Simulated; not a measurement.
# K2Cu2F6, PBE: a self-consistent calculation at fixed positions

Program: an electronic-structure code (development build), plane waves with its own PAW datasets. The cell matches entry 9006349 of the Crystallography Open Database, at 1.017 times its volume per atom.

## Input

Lengths are in Å, energies in eV and positions fractional. Keys for the starting density, mixing and convergence are left out.

```yaml
crystal:
  lattice:
    - [-2.946974, 2.946974, 3.948877]
    - [2.946974, -2.946974, 3.948877]
    - [2.946974, 2.946974, -3.948877]
  atoms:
    - { symbol: K, position: [0.25, 0.25, 0.0] }
    - { symbol: K, position: [0.75, 0.75, 0.0] }
    - { symbol: Cu, position: [0.5, 0.0, 0.5] }
    - { symbol: Cu, position: [0.0, 0.5, 0.5] }
    - { symbol: F, position: [0.75, 0.25, 0.5] }
    - { symbol: F, position: [0.25, 0.75, 0.5] }
    - { symbol: F, position: [0.723, 0.223, 0.946] }
    - { symbol: F, position: [0.223, 0.277, 0.5] }
    - { symbol: F, position: [0.277, 0.777, 0.054] }
    - { symbol: F, position: [0.777, 0.723, 0.5] }
kpoints:
  mp_grid: { grid: [4, 4, 4], shift: [0.5, 0.5, 0.5] }
magnetization:
  spin_polarized: false
scf:
  occupations: { method: fermi_dirac }
  lower_state_search: "off"
hamiltonian:
  pseudopotentials: { kind: paw }
  xc: pbe
basis:
  ecutwfc: 420
```

## Result

- Free energy: -21180.2505 eV per cell, -2118.0250 eV per atom (its zero depends on the PAW datasets)
- Energy extrapolated to zero smearing: -21180.2078 eV per cell
- Valence electrons: 98
- k-points at the start of the run: 11
- Spin: not polarised

Electrons near each atom are the smooth valence density's integral over a sphere (radii in Å: K 1.40, Cu 1.40, F 0.96). The spheres may overlap, only waves up to 11 Å⁻¹ are summed, and the values aren't ionic charges.

| Atom | Electrons |
|---|---|
| K 1 | 7.81 |
| K 2 | 7.81 |
| Cu 3 | 19.04 |
| Cu 4 | 19.04 |
| F 5 | 6.70 |
| F 6 | 6.70 |
| F 7 | 6.70 |
| F 8 | 6.70 |
| F 9 | 6.70 |
| F 10 | 6.70 |

Long-wave Fourier components of the smooth valence density, as its integral over the cell times exp(-iG·r), in electrons:

| h k l | d, Å | Re | Im |
|---|---|---|---|
| 0 0 1 | 4.168 | -32.6 | 0.00 |
| 1 -1 0 | 4.168 | -32.6 | 0.00 |
| 1 1 -1 | 3.949 | 31.7 | 0.00 |
| 1 -1 1 | 2.947 | 28.8 | 0.00 |
| 1 -1 -1 | 2.947 | 28.8 | 0.00 |
| 0 2 -1 | 2.866 | -27.8 | 0.00 |
| 1 1 0 | 2.866 | -27.8 | 0.00 |
| 1 1 -2 | 2.866 | -27.8 | 0.00 |
| 2 0 -1 | 2.866 | -27.8 | 0.00 |
| 2 -1 0 | 2.500 | 6.38 | 0.00 |
| 0 1 1 | 2.500 | 6.38 | 0.00 |
| 0 1 -2 | 2.500 | -6.38 | 0.00 |
| 1 0 1 | 2.500 | -6.38 | 0.00 |
| 1 0 -2 | 2.500 | 6.38 | 0.00 |

This state isn't known to be the ground state.
